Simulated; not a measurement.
# P2W2C3, a composed functional: a self-consistent calculation at fixed positions

Program: an electronic-structure code (development build), plane waves with its own PAW datasets. The cell is a known structure type with other elements put in, at an estimated volume. It was generated, and needn't be a real material.

## Input

Lengths are in Å, energies in eV and positions fractional. Keys for the starting density, mixing and convergence are left out.

```yaml
crystal:
  lattice:
    - [0.0, 3.145797, 0.0]
    - [5.560776, -1.572898, 0.0]
    - [2.116618, 0.0, -4.95994]
  atoms:
    - { symbol: P, position: [0.39147, 0.78294, 0.81937] }
    - { symbol: P, position: [0.60853, 0.21706, 0.18063] }
    - { symbol: W, position: [0.15766, 0.31532, 0.6741] }
    - { symbol: W, position: [0.84234, 0.68468, 0.3259] }
    - { symbol: C, position: [0.2512, 0.5024, 0.268] }
    - { symbol: C, position: [0.7488, 0.4976, 0.732] }
    - { symbol: C, position: [0.0, 0.0, 0.0] }
kpoints:
  mp_grid: { grid: [4, 2, 2], shift: [0, 0, 0] }
magnetization:
  spin_polarized: false
scf:
  occupations: { method: fermi_dirac }
hamiltonian:
  pseudopotentials: { kind: paw }
  xc:
    exchange: pbe
    correlation: pbe
    exx: { coeff: 0.207, omega: 0.146 }
basis:
  ecutwfc: 420
```

## Result

The hybrid ran on the mesh above. Its free energy and density were then corrected to a 6×4×4 mesh, by adding the change that a PBE run showed between the two meshes.

- Free energy: -23025.4953 eV per cell, -3289.3565 eV per atom (its zero depends on the PAW datasets)
- Valence electrons: 50
- k-points at the start of the run: 12
- Spin: not polarised

Electrons near each atom are the smooth valence density's integral over a sphere (radii in Å: P 1.39, W 1.40, C 1.06). The spheres may overlap, only waves up to 11 Å⁻¹ are summed, and the values aren't ionic charges.

| Atom | Electrons |
|---|---|
| P 1 | 4.16 |
| P 2 | 4.16 |
| W 3 | 13.42 |
| W 4 | 13.42 |
| C 5 | 4.20 |
| C 6 | 4.20 |
| C 7 | 4.04 |

Long-wave Fourier components of the smooth valence density, as its integral over the cell times exp(-iG·r), in electrons:

| h k l | d, Å | Re | Im |
|---|---|---|---|
| 0 1 0 | 5.114 | -10.7 | 0.00 |
| 0 0 1 | 4.960 | -4.57 | 0.00 |
| 0 1 1 | 4.568 | 19.7 | 0.00 |
| 0 1 -1 | 3.018 | -3.18 | 0.00 |
| 1 0 0 | 3.007 | 7.84 | 0.00 |
| 1 -1 0 | 3.007 | 7.84 | 0.00 |
| 0 2 1 | 2.756 | -5.21 | 0.00 |
| 1 0 1 | 2.714 | 4.97 | 0.00 |
| 1 -1 -1 | 2.714 | 4.96 | 0.00 |
| 0 1 2 | 2.683 | -2.54 | 0.00 |
| 0 2 0 | 2.557 | -4.02 | 0.00 |
| 0 0 2 | 2.480 | -9.54 | 0.00 |
| 1 0 -1 | 2.449 | -7.25 | 0.00 |
| 1 -1 1 | 2.449 | -7.24 | 0.00 |

This state isn't known to be the ground state.
